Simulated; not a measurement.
# Zr2C2, PBE: a self-consistent calculation at fixed positions

Program: an electronic-structure code (development build), plane waves with its own PAW datasets. The cell is strained, with displaced atoms. It was generated, and needn't be a real material.

## Input

Lengths are in Å, energies in eV and positions fractional. Keys for the starting density, mixing and convergence are left out.

```yaml
crystal:
  lattice:
    - [-2.270161, -0.007376, 2.270856]
    - [2.24897, 0.034524, 2.249666]
    - [0.0419, 4.547009, 0.027148]
  atoms:
    - { symbol: Zr, position: [0.019705, 0.986238, 0.989452] }
    - { symbol: Zr, position: [0.479219, 0.505834, 0.50293] }
    - { symbol: C, position: [0.015264, 0.037763, 0.50617] }
    - { symbol: C, position: [0.492366, 0.557491, 0.010574] }
kpoints:
  mp_grid: { grid: [6, 6, 4], shift: [0.0, 0.0, 0.0] }
magnetization:
  spin_polarized: false
scf:
  occupations: { method: fermi_dirac, width: 0.0391 }
  lower_state_search: "off"
hamiltonian:
  pseudopotentials: { kind: paw }
  xc: pbe
basis:
  ecutwfc: 420
```

## Result

- Free energy: -8871.9113 eV per cell, -2217.9778 eV per atom (its zero depends on the PAW datasets)
- Energy extrapolated to zero smearing: -8871.9103 eV per cell
- Valence electrons: 32
- k-points at the start of the run: 76
- Spin: not polarised

Electrons near each atom are the smooth valence density's integral over a sphere (radii in Å: Zr 1.40, C 1.06). The spheres may overlap, only waves up to 11 Å⁻¹ are summed, and the values aren't ionic charges.

| Atom | Electrons |
|---|---|
| Zr 1 | 10.69 |
| Zr 2 | 10.62 |
| C 3 | 4.02 |
| C 4 | 4.05 |

Long-wave Fourier components of the smooth valence density, as its integral over the cell times exp(-iG·r), in electrons:

| h k l | d, Å | Re | Im |
|---|---|---|---|
| 0 0 1 | 4.546 | -0.01 | 0.64 |
| 1 0 0 | 3.211 | 0.00 | -2.05 |
| 0 1 0 | 3.180 | 0.08 | 1.11 |
| 0 1 1 | 2.633 | 6.11 | 1.98 |
| 1 0 -1 | 2.628 | 5.77 | -0.33 |
| 1 0 1 | 2.617 | 5.84 | 0.60 |
| 0 1 -1 | 2.580 | 5.88 | 1.03 |
| 0 0 2 | 2.273 | 11.4 | 0.00 |
| 1 1 0 | 2.260 | 11.1 | -0.89 |
| 1 -1 0 | 2.259 | 10.9 | 0.78 |
| 1 -1 -1 | 2.038 | -0.21 | -1.09 |
| 1 1 1 | 2.034 | 0.04 | -0.14 |
| 1 1 -1 | 2.014 | 0.05 | -0.62 |
| 1 -1 1 | 2.008 | -0.10 | -0.56 |

This state isn't known to be the ground state.
